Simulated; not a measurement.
# Pr2Ti2Ge2, PBE: a self-consistent calculation at fixed positions

Program: an electronic-structure code (development build), plane waves with its own PAW datasets. The cell is a known structure type with other elements put in, at an estimated volume. It was generated, and needn't be a real material.

## Input

Lengths are in Å, energies in eV and positions fractional. Keys for the starting density, mixing and convergence are left out.

```yaml
crystal:
  lattice:
    - [0.0, 4.29033199, 0.0]
    - [4.29033199, 0.0, 0.0]
    - [2.145166, 2.145166, -7.38406308]
  atoms:
    - { symbol: Pr, position: [0.5829, 0.5829, 0.8342], spin: 2.0 }
    - { symbol: Pr, position: [0.3329, 0.8329, 0.3342], spin: 2.0 }
    - { symbol: Ti, position: [0.1686, 0.1686, 0.6628], spin: 1.0 }
    - { symbol: Ti, position: [0.9186, 0.4186, 0.1628], spin: 1.0 }
    - { symbol: Ge, position: [0.0, 0.0, 0.0] }
    - { symbol: Ge, position: [0.75, 0.25, 0.5] }
kpoints:
  mp_grid: { grid: [5, 5, 3], shift: [0.0, 0.0, 0.0] }
magnetization:
  spin_polarized: true
scf:
  occupations: { method: fermi_dirac }
hamiltonian:
  pseudopotentials: { kind: paw }
  xc: pbe
basis:
  ecutwfc: 420
```

## Result

- Free energy: -27460.4065 eV per cell, -4576.7344 eV per atom (its zero depends on the PAW datasets)
- Energy extrapolated to zero smearing: -27460.1737 eV per cell
- Valence electrons: 78
- k-points at the start of the run: 38 (the crystal's symmetry wasn't imposed)
- Spin: collinear
- Total spin moment of the cell: about 6.7 μB

Electrons near each atom are the smooth valence density's integral over a sphere (radii in Å: Pr 1.40, Ti 1.40, Ge 1.40). The spheres may overlap, only waves up to 11 Å⁻¹ are summed, and the values aren't ionic charges. The spin moments are the program's own, from other spheres that don't overlap.

| Atom | Electrons | Spin moment, μB |
|---|---|---|
| Pr 1 | 10.45 | 2.23 |
| Pr 2 | 10.45 | 2.23 |
| Ti 3 | 11.03 | 0.63 |
| Ti 4 | 11.03 | 0.63 |
| Ge 5 | 13.30 | -0.04 |
| Ge 6 | 13.30 | -0.04 |

Long-wave Fourier components of the smooth valence density, as its integral over the cell times exp(-iG·r), in electrons:

| h k l | d, Å | Re | Im |
|---|---|---|---|
| 0 1 1 | 4.120 | 4.90 | 12.6 |
| 1 0 1 | 4.120 | 12.6 | -4.90 |
| 0 1 0 | 4.120 | 4.89 | -12.6 |
| 1 0 0 | 4.120 | 12.6 | 4.89 |
| 0 0 2 | 3.692 | 6.87 | -2.47 |
| 0 1 2 | 3.234 | -4.08 | -8.85 |
| 1 0 2 | 3.234 | 8.85 | -4.08 |
| 0 1 -1 | 3.234 | -4.07 | 8.86 |
| 1 0 -1 | 3.234 | 8.86 | 4.07 |
| 1 1 2 | 2.806 | 16.6 | 20.4 |
| 1 -1 1 | 2.806 | 16.7 | 20.4 |
| 1 -1 -1 | 2.806 | 16.7 | -20.4 |
| 1 1 0 | 2.806 | 16.7 | -20.4 |
| 0 1 3 | 2.433 | 22.2 | 8.12 |

This state isn't known to be the ground state. An open f shell has many self-consistent states, and a run often ends in a higher one.
